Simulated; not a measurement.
# Te4SnCdCu2, a composed functional: a self-consistent calculation at fixed positions

Program: an electronic-structure code (development build), plane waves with its own PAW datasets. The cell is a known structure type with other elements put in, at an estimated volume. It was generated, and needn't be a real material.

## Input

Lengths are in Å, energies in eV and positions fractional. Keys for the starting density, mixing and convergence are left out.

```yaml
crystal:
  lattice:
    - [0.0, 6.139159, 0.0]
    - [6.139159, 0.0, 0.0]
    - [3.069579, 3.069579, -6.00051]
  atoms:
    - { symbol: Te, position: [0.39975, 0.39975, 0.7247] }
    - { symbol: Te, position: [0.60025, 0.12445, 0.2753] }
    - { symbol: Te, position: [0.87555, 0.87555, 0.7247] }
    - { symbol: Te, position: [0.12445, 0.60025, 0.2753] }
    - { symbol: Sn, position: [0.5, 0.5, 0.0] }
    - { symbol: Cd, position: [0.0, 0.0, 0.0] }
    - { symbol: Cu, position: [0.75, 0.25, 0.5] }
    - { symbol: Cu, position: [0.25, 0.75, 0.5] }
kpoints:
  mp_grid: { grid: [2, 2, 2], shift: [0, 0, 0] }
magnetization:
  spin_polarized: false
scf:
  occupations: { method: fermi_dirac }
hamiltonian:
  pseudopotentials: { kind: paw }
  xc:
    exchange: pbe
    correlation: pbe
    exx: { coeff: 0.348, omega: 0.265 }
basis:
  ecutwfc: 420
```

## Result

The hybrid ran on the mesh above. Its free energy and density were then corrected to a 4×4×3 mesh, by adding the change that a PBE run showed between the two meshes.

- Free energy: -55484.2547 eV per cell, -6935.5318 eV per atom (its zero depends on the PAW datasets)
- Valence electrons: 136
- k-points at the start of the run: 4
- Spin: not polarised

Electrons near each atom are the smooth valence density's integral over a sphere (radii in Å: Te 1.40, Sn 1.40, Cd 1.40, Cu 1.40). The spheres may overlap, only waves up to 11 Å⁻¹ are summed, and the values aren't ionic charges.

| Atom | Electrons |
|---|---|
| Te 1 | 14.28 |
| Te 2 | 14.28 |
| Te 3 | 14.28 |
| Te 4 | 14.28 |
| Sn 5 | 12.40 |
| Cd 6 | 18.73 |
| Cu 7 | 18.65 |
| Cu 8 | 18.65 |

Long-wave Fourier components of the smooth valence density, as its integral over the cell times exp(-iG·r), in electrons:

| h k l | d, Å | Re | Im |
|---|---|---|---|
| 0 0 1 | 6.000 | -14.4 | 0.00 |
| 0 1 1 | 5.465 | 3.34 | 0.00 |
| 1 0 1 | 5.465 | 3.34 | 0.00 |
| 0 1 0 | 5.465 | 3.34 | 0.00 |
| 1 0 0 | 5.465 | 3.34 | 0.00 |
| 1 1 1 | 4.341 | -6.51 | 0.00 |
| 1 -1 0 | 4.341 | -6.51 | 0.00 |
| 1 1 0 | 3.517 | 55.1 | 41.9 |
| 1 1 2 | 3.517 | 55.1 | -41.9 |
| 1 -1 1 | 3.517 | 55.1 | 41.9 |
| 1 -1 -1 | 3.517 | 55.1 | -41.9 |
| 0 1 2 | 3.352 | 8.30 | 0.00 |
| 1 0 2 | 3.352 | 8.30 | 0.00 |
| 0 1 -1 | 3.352 | 8.30 | 0.00 |

This state isn't known to be the ground state.
